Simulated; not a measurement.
# Eu2Lu2Ag2Te6, r2SCAN: a self-consistent calculation at fixed positions

Program: an electronic-structure code (development build), plane waves with its own PAW datasets. The cell is a known structure type with other elements put in, then strained and with its atoms displaced. It was generated, and needn't be a real material.

## Input

Lengths are in Å, energies in eV and positions fractional. Keys for the starting density, mixing and convergence are left out.

```yaml
crystal:
  lattice:
    - [4.32984, -0.092871, 0.079863]
    - [2.319437, -7.190689, 0.259172]
    - [-0.206785, 0.341188, -11.25779]
  atoms:
    - { symbol: Eu, position: [0.874942, 0.41887, 0.724992] }
    - { symbol: Eu, position: [0.221968, 0.528319, 0.249867] }
    - { symbol: Lu, position: [0.989555, 0.015474, 0.004342] }
    - { symbol: Lu, position: [0.040974, 0.024301, 0.484288] }
    - { symbol: Ag, position: [0.50949, 0.065647, 0.760583] }
    - { symbol: Ag, position: [0.461086, 0.962293, 0.250837] }
    - { symbol: Te, position: [0.091678, 0.851804, 0.734487] }
    - { symbol: Te, position: [0.913135, 0.139723, 0.245878] }
    - { symbol: Te, position: [0.452328, 0.253435, 0.934702] }
    - { symbol: Te, position: [0.581749, 0.746755, 0.425343] }
    - { symbol: Te, position: [0.669406, 0.72994, 0.090095] }
    - { symbol: Te, position: [0.32511, 0.253655, 0.573441] }
kpoints:
  mp_grid: { grid: [5, 3, 2], shift: [0.5, 0.5, 0.5] }
magnetization:
  spin_polarized: false
scf:
  occupations: { method: methfessel_paxton, width: 0.2469 }
  lower_state_search: standard
hamiltonian:
  pseudopotentials: { kind: paw }
  xc: r2scan
basis:
  ecutwfc: 500
```

## Result

- Free energy: -104217.6239 eV per cell, -8684.8020 eV per atom (its zero depends on the PAW datasets)
- Energy extrapolated to zero smearing: -104217.5957 eV per cell
- Valence electrons: 218
- k-points at the start of the run: 15
- Spin: not polarised

Electrons near each atom are the smooth valence density's integral over a sphere (radii in Å: Eu 1.40, Lu 1.40, Ag 1.40, Te 1.40). The spheres may overlap, only waves up to 11 Å⁻¹ are summed, and the values aren't ionic charges.

| Atom | Electrons |
|---|---|
| Eu 1 | 14.87 |
| Eu 2 | 14.72 |
| Lu 3 | 22.93 |
| Lu 4 | 23.08 |
| Ag 5 | 18.59 |
| Ag 6 | 18.69 |
| Te 7 | 14.28 |
| Te 8 | 14.55 |
| Te 9 | 14.53 |
| Te 10 | 14.38 |
| Te 11 | 14.38 |
| Te 12 | 14.57 |

Long-wave Fourier components of the smooth valence density, as its integral over the cell times exp(-iG·r), in electrons:

| h k l | d, Å | Re | Im |
|---|---|---|---|
| 0 0 1 | 11.237 | -2.78 | -5.52 |
| 0 1 0 | 7.130 | 65.9 | -12.8 |
| 0 1 -1 | 6.190 | -22.2 | 1.24 |
| 0 1 1 | 5.864 | 24.5 | -2.33 |
| 0 0 2 | 5.618 | -12.6 | -4.42 |
| 0 1 -2 | 4.547 | 16.5 | -10.3 |
| 0 1 2 | 4.290 | 18.3 | 5.22 |
| 1 1 0 | 4.187 | 1.54 | -8.57 |
| 1 0 0 | 4.092 | 7.44 | -8.06 |
| 1 1 -1 | 3.991 | 18.3 | 21.8 |
| 1 0 -1 | 3.865 | -5.00 | 11.4 |
| 1 1 1 | 3.859 | -10.5 | 13.5 |
| 1 0 1 | 3.825 | -1.87 | 19.1 |
| 0 0 3 | 3.746 | 4.10 | -5.77 |

This state isn't known to be the ground state.
